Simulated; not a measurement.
# La2Si4Al2, a composed functional: a self-consistent calculation at fixed positions

Program: an electronic-structure code (development build), plane waves with its own PAW datasets. The cell is strained, with displaced atoms. It was generated, and needn't be a real material.

## Input

Lengths are in Å, energies in eV and positions fractional. Keys for the starting density, mixing and convergence are left out.

```yaml
crystal:
  lattice:
    - [2.07433, 3.614531, -0.058671]
    - [-2.153032, 3.659969, -0.088294]
    - [0.080742, -0.231276, 11.700144]
  atoms:
    - { symbol: La, position: [0.048298, 0.010337, 0.18233] }
    - { symbol: La, position: [0.019294, 0.03596, 0.806166] }
    - { symbol: Si, position: [0.328654, 0.326033, 0.998516] }
    - { symbol: Si, position: [0.658829, 0.711324, 0.015283] }
    - { symbol: Si, position: [0.295848, 0.31058, 0.339425] }
    - { symbol: Si, position: [0.724838, 0.673098, 0.632749] }
    - { symbol: Al, position: [0.340924, 0.350224, 0.577252] }
    - { symbol: Al, position: [0.65233, 0.704628, 0.434336] }
kpoints:
  mp_grid: { grid: [5, 5, 2], shift: [0.0, 0.5, 0.0] }
magnetization:
  spin_polarized: false
scf:
  occupations: { method: fermi_dirac }
  lower_state_search: "off"
hamiltonian:
  pseudopotentials: { kind: paw }
  xc: { exchange: r2scan, correlation: pbesol }
basis:
  ecutwfc: 500
```

## Result

- Free energy: -16203.2662 eV per cell, -2025.4083 eV per atom (its zero depends on the PAW datasets)
- Energy extrapolated to zero smearing: -16203.2202 eV per cell
- Valence electrons: 44
- k-points at the start of the run: 26
- Spin: not polarised

Electrons near each atom are the smooth valence density's integral over a sphere (radii in Å: La 1.40, Si 1.40, Al 1.40). The spheres may overlap, only waves up to 11 Å⁻¹ are summed, and the values aren't ionic charges.

| Atom | Electrons |
|---|---|
| La 1 | 8.29 |
| La 2 | 8.18 |
| Si 3 | 3.49 |
| Si 4 | 3.50 |
| Si 5 | 3.44 |
| Si 6 | 3.64 |
| Al 7 | 2.12 |
| Al 8 | 2.11 |

Long-wave Fourier components of the smooth valence density, as the integral over the cell of the density times exp(-iG·r), in electrons:

| h k l | d, Å | Re | Im |
|---|---|---|---|
| 0 0 1 | 11.692 | 5.78 | -0.28 |
| 0 0 2 | 5.846 | -4.86 | -1.78 |
| 0 0 3 | 3.897 | -3.75 | -0.62 |
| 0 1 0 | 3.688 | 7.02 | -1.37 |
| 1 1 0 | 3.635 | 3.88 | -3.40 |
| 1 0 0 | 3.620 | 6.65 | -2.27 |
| 0 1 -1 | 3.549 | 5.15 | -0.54 |
| 1 1 -1 | 3.510 | 3.14 | -1.56 |
| 0 1 1 | 3.485 | 3.34 | -0.90 |
| 1 0 -1 | 3.467 | 5.85 | -1.74 |
| 1 0 1 | 3.450 | 0.65 | -0.65 |
| 1 1 1 | 3.432 | 4.48 | -0.69 |
| 0 1 -2 | 3.165 | -9.17 | 1.69 |
| 1 1 -2 | 3.143 | -5.99 | 2.19 |

This state isn't known to be the ground state.
